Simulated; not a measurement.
# Ge8Mo4, r2SCAN: a self-consistent calculation at fixed positions

Program: an electronic-structure code (development build), plane waves with its own PAW datasets. The cell is strained, with displaced atoms. It was generated, and needn't be a real material.

## Input

Lengths are in Å, energies in eV and positions fractional. Keys for the starting density, mixing and convergence are left out.

```yaml
crystal:
  lattice:
    - [6.359772, -0.061514, -0.036897]
    - [-0.033468, 3.457718, -0.007601]
    - [-0.049921, -0.018903, 8.627837]
  atoms:
    - { symbol: Ge, position: [0.850317, 0.269979, 0.03133] }
    - { symbol: Ge, position: [0.632913, 0.763841, 0.538416] }
    - { symbol: Ge, position: [0.362828, 0.263087, 0.44253] }
    - { symbol: Ge, position: [0.146825, 0.758496, 0.95771] }
    - { symbol: Mo, position: [0.239558, 0.28178, 0.168165] }
    - { symbol: Mo, position: [0.252789, 0.750748, 0.67502] }
    - { symbol: Mo, position: [0.736139, 0.259305, 0.329744] }
    - { symbol: Mo, position: [0.750675, 0.765273, 0.822386] }
    - { symbol: Ge, position: [0.94296, 0.266515, 0.63685] }
    - { symbol: Ge, position: [0.554125, 0.729674, 0.139114] }
    - { symbol: Ge, position: [0.44724, 0.265256, 0.872545] }
    - { symbol: Ge, position: [0.051275, 0.731333, 0.368639] }
kpoints:
  mp_grid: { grid: [3, 5, 2], shift: [0.0, 0.0, 0.0] }
magnetization:
  spin_polarized: false
scf:
  occupations: { method: fermi_dirac, width: 0.0528 }
  lower_state_search: "off"
hamiltonian:
  pseudopotentials: { kind: paw }
  xc: r2scan
basis:
  ecutwfc: 500
```

## Result

- Free energy: -54294.7096 eV per cell, -4524.5591 eV per atom (its zero depends on the PAW datasets)
- Energy extrapolated to zero smearing: -54294.7044 eV per cell
- Valence electrons: 168
- k-points at the start of the run: 16
- Spin: not polarised

Electrons near each atom are the smooth valence density's integral over a sphere (radii in Å: Ge 1.40, Mo 1.40). The spheres may overlap, only waves up to 11 Å⁻¹ are summed, and the values aren't ionic charges.

| Atom | Electrons |
|---|---|
| Ge 1 | 13.30 |
| Ge 2 | 13.37 |
| Ge 3 | 13.36 |
| Ge 4 | 13.37 |
| Mo 5 | 12.86 |
| Mo 6 | 12.73 |
| Mo 7 | 12.88 |
| Mo 8 | 12.87 |
| Ge 9 | 13.14 |
| Ge 10 | 13.19 |
| Ge 11 | 13.19 |
| Ge 12 | 13.14 |

Long-wave Fourier components of the smooth valence density, as its integral over the cell times exp(-iG·r), in electrons:

| h k l | d, Å | Re | Im |
|---|---|---|---|
| 0 0 1 | 8.627 | 0.56 | -0.42 |
| 1 0 0 | 6.359 | -2.08 | 0.42 |
| 1 0 -1 | 5.147 | 0.87 | -3.16 |
| 1 0 1 | 5.090 | -1.28 | 1.09 |
| 0 0 2 | 4.314 | 10.8 | 3.57 |
| 1 0 -2 | 3.589 | -0.65 | 1.73 |
| 1 0 2 | 3.551 | 0.38 | -1.08 |
| 0 1 0 | 3.457 | -6.75 | 0.15 |
| 0 1 -1 | 3.214 | 8.87 | -5.28 |
| 0 1 1 | 3.204 | -10.9 | 2.48 |
| 2 0 0 | 3.179 | -9.74 | -1.90 |
| 1 -1 0 | 3.062 | -1.71 | 1.34 |
| 1 1 0 | 3.013 | 0.73 | 1.81 |
| 2 0 -1 | 2.994 | 7.44 | 1.32 |

This state isn't known to be the ground state.
